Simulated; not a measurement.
# BaHg2O6, r2SCAN: a self-consistent calculation at fixed positions

Program: an electronic-structure code (development build), plane waves with its own PAW datasets. The cell is a known structure type with other elements put in, at an estimated volume. It was generated, and needn't be a real material.

## Input

Lengths are in Å, energies in eV and positions fractional. Keys for the starting density, mixing and convergence are left out.

```yaml
crystal:
  lattice:
    - [2.63908, 4.571019, 0.0]
    - [-2.63908, 4.571019, 0.0]
    - [0.0, 0.0, 5.73257]
  atoms:
    - { symbol: Ba, position: [0.0, 0.0, 0.0] }
    - { symbol: Hg, position: [0.33333, 0.33334, 0.5] }
    - { symbol: Hg, position: [0.66667, 0.66666, 0.5] }
    - { symbol: O, position: [0.3875, 0.6125, 0.3159] }
    - { symbol: O, position: [0.0, 0.3875, 0.3159] }
    - { symbol: O, position: [0.6125, 0.0, 0.3159] }
    - { symbol: O, position: [0.0, 0.6125, 0.6841] }
    - { symbol: O, position: [0.6125, 0.3875, 0.6841] }
    - { symbol: O, position: [0.3875, 0.0, 0.6841] }
kpoints:
  mp_grid: { grid: [4, 4, 3], shift: [0.0, 0.0, 0.5] }
magnetization:
  spin_polarized: false
scf:
  occupations: { method: fermi_dirac, width: 0.0101 }
  lower_state_search: "off"
hamiltonian:
  pseudopotentials: { kind: paw }
  xc: r2scan
total_charge: 1
basis:
  ecutwfc: 500
```

## Result

- Free energy: -37024.8803 eV per cell, -4113.8756 eV per atom (its zero depends on the PAW datasets)
- Energy extrapolated to zero smearing: -37024.8787 eV per cell
- Valence electrons: 85
- k-points at the start of the run: 9
- Spin: not polarised

Electrons near each atom are the smooth valence density's integral over a sphere (radii in Å: Ba 1.40, Hg 1.40, O 0.95). The spheres may overlap, only waves up to 11 Å⁻¹ are summed, and the values aren't ionic charges.

| Atom | Electrons |
|---|---|
| Ba 1 | 7.27 |
| Hg 2 | 19.72 |
| Hg 3 | 19.72 |
| O 4 | 5.67 |
| O 5 | 5.67 |
| O 6 | 5.67 |
| O 7 | 5.67 |
| O 8 | 5.67 |
| O 9 | 5.67 |

Long-wave Fourier components of the smooth valence density, as its integral over the cell times exp(-iG·r), in electrons:

| h k l | d, Å | Re | Im |
|---|---|---|---|
| 0 0 1 | 5.733 | -40.5 | 0.00 |
| 0 1 0 | 4.571 | -15.2 | 0.00 |
| 1 0 0 | 4.571 | -15.2 | 0.00 |
| 1 1 0 | 4.571 | -15.2 | 0.00 |
| 0 1 1 | 3.574 | 20.3 | 0.00 |
| 0 1 -1 | 3.574 | 20.3 | 0.00 |
| 1 0 1 | 3.574 | 20.3 | 0.00 |
| 1 0 -1 | 3.574 | 20.3 | 0.00 |
| 1 1 1 | 3.574 | 20.3 | 0.00 |
| 1 1 -1 | 3.574 | 20.3 | 0.00 |
| 0 0 2 | 2.866 | 9.17 | 0.00 |
| 1 2 0 | 2.639 | 13.4 | 0.00 |
| 2 1 0 | 2.639 | 13.4 | 0.00 |
| 1 -1 0 | 2.639 | 13.4 | 0.00 |

This state isn't known to be the ground state.
